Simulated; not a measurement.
# Pd3Tl3Y3, PBE: a self-consistent calculation at fixed positions

Program: an electronic-structure code (development build), plane waves with its own PAW datasets. The cell is strained, with displaced atoms. It was generated, and needn't be a real material.

## Input

Lengths are in Å, energies in eV and positions fractional. Keys for the starting density, mixing and convergence are left out.

```yaml
crystal:
  lattice:
    - [3.731782, 6.697811, 0.164345]
    - [-3.930134, 6.81233, 0.115036]
    - [0.023871, 0.07809, 3.867167]
  atoms:
    - { symbol: Pd, position: [0.998509, 0.014124, 0.502842] }
    - { symbol: Tl, position: [0.230172, 0.760669, 0.995678] }
    - { symbol: Tl, position: [0.760496, 0.994272, 0.000392] }
    - { symbol: Tl, position: [0.024261, 0.23141, 0.986615] }
    - { symbol: Pd, position: [0.336723, 0.344724, 0.023858] }
    - { symbol: Pd, position: [0.657568, 0.666143, 0.03425] }
    - { symbol: "Y", position: [0.596077, 0.400482, 0.478761] }
    - { symbol: "Y", position: [0.415346, 0.024035, 0.516952] }
    - { symbol: "Y", position: [0.029446, 0.55632, 0.491112] }
kpoints:
  mp_grid: { grid: [3, 3, 5], shift: [0.0, 0.0, 0.5] }
magnetization:
  spin_polarized: false
scf:
  occupations: { method: fermi_dirac }
  lower_state_search: "off"
hamiltonian:
  pseudopotentials: { kind: paw }
  xc: pbe
basis:
  ecutwfc: 420
```

## Result

- Free energy: -66802.0778 eV per cell, -7422.4531 eV per atom (its zero depends on the PAW datasets)
- Energy extrapolated to zero smearing: -66801.9926 eV per cell
- Valence electrons: 126
- k-points at the start of the run: 23
- Spin: not polarised

Electrons near each atom are the smooth valence density's integral over a sphere (radii in Å: Pd 1.40, Tl 1.40, Y 1.40). The spheres may overlap, only waves up to 11 Å⁻¹ are summed, and the values aren't ionic charges.

| Atom | Electrons |
|---|---|
| Pd 1 | 17.54 |
| Tl 2 | 11.46 |
| Tl 3 | 11.47 |
| Tl 4 | 11.52 |
| Pd 5 | 17.42 |
| Pd 6 | 17.23 |
| Y 7 | 8.84 |
| Y 8 | 8.84 |
| Y 9 | 8.86 |

Long-wave Fourier components of the smooth valence density, as its integral over the cell times exp(-iG·r), in electrons:

| h k l | d, Å | Re | Im |
|---|---|---|---|
| 0 1 0 | 6.749 | 5.24 | -3.97 |
| 1 1 0 | 6.749 | 6.13 | 1.06 |
| 1 0 0 | 6.577 | 5.70 | -2.91 |
| 1 2 0 | 3.931 | 24.7 | 2.28 |
| 0 0 1 | 3.865 | 19.4 | -4.40 |
| 1 -1 0 | 3.829 | 26.2 | 6.51 |
| 2 1 0 | 3.829 | 25.8 | -3.75 |
| 1 1 1 | 3.415 | -10.8 | 2.15 |
| 1 0 1 | 3.379 | -11.2 | 2.34 |
| 0 2 0 | 3.374 | 5.97 | -1.70 |
| 2 2 0 | 3.374 | 1.77 | -0.47 |
| 0 1 1 | 3.366 | -11.3 | 8.41 |
| 0 1 -1 | 3.341 | -13.3 | -0.20 |
| 1 1 -1 | 3.296 | -11.5 | -0.54 |

This state isn't known to be the ground state.
